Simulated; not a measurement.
# Rb4, a composed functional: a self-consistent calculation at fixed positions

Program: an electronic-structure code (development build), plane waves with its own PAW datasets. The system is an isolated atom, molecule or cluster in a periodic box.

## Input

Lengths are in Å, energies in eV and positions fractional. Keys for the starting density, mixing and convergence are left out.

```yaml
crystal:
  lattice:
    - [19.250229, 0.0, 0.0]
    - [0.0, 19.250229, 0.0]
    - [0.0, 0.0, 19.250229]
  atoms:
    - { symbol: Rb, position: [0.5, 0.5, 0.5] }
    - { symbol: Rb, position: [0.389857498, 0.690772615, 0.5] }
    - { symbol: Rb, position: [0.610142502, 0.309227385, 0.5] }
    - { symbol: Rb, position: [0.720285004, 0.5, 0.5] }
kpoints:
  mp_grid: { grid: [1, 1, 1], shift: [0, 0, 0] }
magnetization:
  spin_polarized: false
scf:
  occupations: { method: gaussian, width: 0.0424 }
hamiltonian:
  pseudopotentials: { kind: paw }
  xc:
    exchange: pbe
    correlation: pbe
    exx: { coeff: 0.153, omega: 0.224 }
basis:
  ecutwfc: 420
```

## Result

- Free energy: -13073.4250 eV per cell, -3268.3562 eV per atom (its zero depends on the PAW datasets)
- Valence electrons: 36
- k-points at the start of the run: 1
- Spin: not polarised

Electrons near each atom are the smooth valence density's integral over a sphere (radii in Å: Rb 1.40). The spheres may overlap, only waves up to 11 Å⁻¹ are summed, and the values aren't ionic charges.

| Atom | Electrons |
|---|---|
| Rb 1 | 7.43 |
| Rb 2 | 7.43 |
| Rb 3 | 7.43 |
| Rb 4 | 7.43 |

Long-wave Fourier components of the smooth valence density, as its integral over the cell times exp(-iG·r), in electrons:

| h k l | d, Å | Re | Im |
|---|---|---|---|
| 0 0 1 | 19.250 | -35.0 | 0.00 |
| 0 1 0 | 19.250 | -23.9 | 0.08 |
| 1 0 0 | 19.250 | -23.9 | 8.49 |
| 0 1 1 | 13.612 | 23.3 | -0.06 |
| 0 1 -1 | 13.612 | 23.3 | -0.06 |
| 1 0 1 | 13.612 | 23.3 | -8.29 |
| 1 0 -1 | 13.612 | 23.3 | -8.29 |
| 1 1 0 | 13.612 | 25.3 | -8.47 |
| 1 -1 0 | 13.612 | 4.80 | -8.05 |
| 1 1 1 | 11.114 | -24.6 | 8.24 |
| 1 1 -1 | 11.114 | -24.6 | 8.24 |
| 1 -1 1 | 11.114 | -4.68 | 7.89 |
| 1 -1 -1 | 11.114 | -4.68 | 7.89 |
| 0 0 2 | 9.625 | 32.3 | 0.00 |

This state isn't known to be the ground state.
